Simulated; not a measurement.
# K2O2B2, PBE: a self-consistent calculation at fixed positions

Program: an electronic-structure code (development build), plane waves with its own PAW datasets. The cell is a known structure type with other elements put in, then strained and with its atoms displaced. It was generated, and needn't be a real material.

## Input

Lengths are in Å, energies in eV and positions fractional. Keys for the starting density, mixing and convergence are left out.

```yaml
crystal:
  lattice:
    - [3.857485, 0.004697, 0.003464]
    - [0.004697, 3.862029, -0.006616]
    - [0.007803, -0.014904, 8.634808]
  atoms:
    - { symbol: K, position: [0.030834, 0.521023, 0.258495] }
    - { symbol: K, position: [0.456391, 0.025051, 0.725564] }
    - { symbol: O, position: [0.012661, 0.460358, 0.640891] }
    - { symbol: O, position: [0.472988, 0.010524, 0.368459] }
    - { symbol: B, position: [0.015388, 0.006529, 0.008707] }
    - { symbol: B, position: [0.536815, 0.528997, 0.979556] }
kpoints:
  mp_grid: { grid: [5, 5, 2], shift: [0.5, 0.0, 0.5] }
magnetization:
  spin_polarized: false
scf:
  occupations: { method: gaussian, width: 0.0702 }
  lower_state_search: "off"
hamiltonian:
  pseudopotentials: { kind: paw }
  xc: pbe
basis:
  ecutwfc: 420
```

## Result

- Free energy: -4508.9627 eV per cell, -751.4938 eV per atom (its zero depends on the PAW datasets)
- Energy extrapolated to zero smearing: -4508.9377 eV per cell
- Valence electrons: 36
- k-points at the start of the run: 25
- Spin: not polarised

Electrons near each atom are the smooth valence density's integral over a sphere (radii in Å: K 1.40, O 0.95, B 1.15). The spheres may overlap, only waves up to 11 Å⁻¹ are summed, and the values aren't ionic charges.

| Atom | Electrons |
|---|---|
| K 1 | 7.87 |
| K 2 | 7.89 |
| O 3 | 5.28 |
| O 4 | 5.27 |
| B 5 | 1.95 |
| B 6 | 1.95 |

Long-wave Fourier components of the smooth valence density, as its integral over the cell times exp(-iG·r), in electrons:

| h k l | d, Å | Re | Im |
|---|---|---|---|
| 0 0 1 | 8.635 | -4.19 | 0.35 |
| 0 0 2 | 4.317 | -10.4 | -0.93 |
| 0 1 0 | 3.862 | 0.16 | -1.52 |
| 1 0 0 | 3.857 | 0.20 | -3.87 |
| 0 1 -1 | 3.530 | -3.14 | -2.51 |
| 1 0 1 | 3.524 | 0.84 | -2.80 |
| 0 1 1 | 3.521 | 1.46 | 5.03 |
| 1 0 -1 | 3.520 | 0.70 | 5.33 |
| 0 1 -2 | 2.883 | 1.82 | -5.46 |
| 1 0 2 | 2.879 | -0.70 | -4.38 |
| 0 0 3 | 2.878 | 12.3 | 0.02 |
| 1 0 -2 | 2.874 | -0.74 | 9.30 |
| 0 1 2 | 2.873 | -0.38 | 6.42 |
| 1 1 0 | 2.733 | -15.4 | -0.66 |

This state isn't known to be the ground state.
